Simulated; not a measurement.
# AlClSr2, a composed functional: a self-consistent calculation at fixed positions

Program: an electronic-structure code (development build), plane waves with its own PAW datasets. The cell is a known structure type with other elements put in, at an estimated volume. It was generated, and needn't be a real material.

## Input

Lengths are in Å, energies in eV and positions fractional. Keys for the starting density, mixing and convergence are left out.

```yaml
crystal:
  lattice:
    - [1.999294, 3.462872, 0.0]
    - [-1.999294, 3.462872, 0.0]
    - [0.0, -2.308581, 7.162927]
  atoms:
    - { symbol: Al, position: [0.5, 0.5, 0.5] }
    - { symbol: Cl, position: [0.0, 0.0, 0.0] }
    - { symbol: Sr, position: [0.2308, 0.2308, 0.6924] }
    - { symbol: Sr, position: [0.7692, 0.7692, 0.3076] }
kpoints:
  mp_grid: { grid: [5, 5, 3], shift: [0.0, 0.0, 0.5] }
magnetization:
  spin_polarized: false
scf:
  occupations: { method: fermi_dirac }
  lower_state_search: "off"
hamiltonian:
  pseudopotentials: { kind: paw }
  xc: { exchange: r2scan, correlation: pbe }
basis:
  ecutwfc: 500
```

## Result

- Free energy: -8733.2820 eV per cell, -2183.3205 eV per atom (its zero depends on the PAW datasets)
- Energy extrapolated to zero smearing: -8733.2330 eV per cell
- Valence electrons: 30
- k-points at the start of the run: 24
- Spin: not polarised

Electrons near each atom are the smooth valence density's integral over a sphere (radii in Å: Al 1.40, Cl 1.28, Sr 1.40). The spheres may overlap, only waves up to 11 Å⁻¹ are summed, and the values aren't ionic charges.

| Atom | Electrons |
|---|---|
| Al 1 | 2.50 |
| Cl 2 | 6.26 |
| Sr 3 | 8.28 |
| Sr 4 | 8.28 |

Long-wave Fourier components of the smooth valence density, as its integral over the cell times exp(-iG·r), in electrons:

| h k l | d, Å | Re | Im |
|---|---|---|---|
| 0 0 1 | 7.163 | -2.20 | 0.00 |
| 0 0 2 | 3.582 | -2.90 | 0.00 |
| 0 1 0 | 3.419 | 4.61 | 0.00 |
| 1 0 0 | 3.419 | 4.61 | 0.00 |
| 1 1 -1 | 3.419 | 4.61 | 0.00 |
| 0 1 -1 | 3.296 | -5.19 | 0.00 |
| 1 0 -1 | 3.296 | -5.19 | 0.00 |
| 1 1 0 | 3.296 | -5.19 | 0.00 |
| 0 1 1 | 2.911 | 11.7 | 0.00 |
| 1 0 1 | 2.911 | 11.7 | 0.00 |
| 1 1 -2 | 2.911 | 11.7 | 0.00 |
| 0 1 -2 | 2.696 | 7.20 | 0.00 |
| 1 0 -2 | 2.696 | 7.20 | 0.00 |
| 1 1 1 | 2.696 | 7.20 | 0.00 |

This state isn't known to be the ground state.
